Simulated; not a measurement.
# ErBr4, PBE: a self-consistent calculation at fixed positions

Program: an electronic-structure code (development build), plane waves with its own PAW datasets. The system is an isolated atom, molecule or cluster in a periodic box.

## Input

Lengths are in Å, energies in eV and positions fractional. Keys for the starting density, mixing and convergence are left out.

```yaml
crystal:
  lattice:
    - [11.44126, 0.0, 0.0]
    - [0.0, 11.227016, 0.0]
    - [0.0, 0.0, 11.496971]
  atoms:
    - { symbol: Er, position: [0.49867643, 0.500010644, 0.496677363], spin: 3 }
    - { symbol: Br, position: [0.36150503, 0.336079434, 0.328188115] }
    - { symbol: Br, position: [0.329786145, 0.659343331, 0.634055926] }
    - { symbol: Br, position: [0.670213855, 0.663920566, 0.355271383] }
    - { symbol: Br, position: [0.645311329, 0.342098242, 0.671811885] }
kpoints:
  mp_grid: { grid: [1, 1, 1], shift: [0.0, 0.0, 0.0] }
magnetization:
  spin_polarized: true
scf:
  occupations: { method: fermi_dirac, width: 0.0275 }
hamiltonian:
  pseudopotentials: { kind: paw }
  xc: pbe
basis:
  ecutwfc: 420
```

## Result

- Free energy: -23223.0788 eV per cell, -4644.6158 eV per atom (its zero depends on the PAW datasets)
- Energy extrapolated to zero smearing: -23223.0554 eV per cell
- Valence electrons: 50
- k-points at the start of the run: 1
- Spin: collinear
- Total spin moment of the cell: about 4.0 μB

Electrons near each atom are the smooth valence density's integral over a sphere (radii in Å: Er 1.40, Br 1.40). The spheres may overlap, only waves up to 11 Å⁻¹ are summed, and the values aren't ionic charges. The spin moments are the program's own, from other spheres that don't overlap.

| Atom | Electrons | Spin moment, μB |
|---|---|---|
| Er 1 | 19.56 | 2.58 |
| Br 2 | 5.90 | 0.28 |
| Br 3 | 5.90 | 0.26 |
| Br 4 | 5.89 | 0.30 |
| Br 5 | 5.88 | 0.32 |

Long-wave Fourier components of the smooth valence density, as its integral over the cell times exp(-iG·r), in electrons:

| h k l | d, Å | Re | Im |
|---|---|---|---|
| 0 0 1 | 11.497 | -35.5 | -0.72 |
| 1 0 0 | 11.441 | -35.5 | 0.00 |
| 0 1 0 | 11.227 | -34.8 | 0.04 |
| 1 0 1 | 8.110 | 27.4 | 1.11 |
| 1 0 -1 | 8.110 | 27.7 | -0.34 |
| 0 1 1 | 8.032 | 27.4 | -1.55 |
| 0 1 -1 | 8.032 | 27.1 | -2.07 |
| 1 1 0 | 8.013 | 27.2 | 1.61 |
| 1 -1 0 | 8.013 | 27.3 | -1.47 |
| 1 1 1 | 6.574 | -23.0 | 13.0 |
| 1 1 -1 | 6.574 | -23.4 | -13.3 |
| 1 -1 1 | 6.574 | -22.8 | -14.4 |
| 1 -1 -1 | 6.574 | -22.8 | 13.5 |
| 0 0 2 | 5.748 | 10.6 | 0.67 |

This state isn't known to be the ground state.
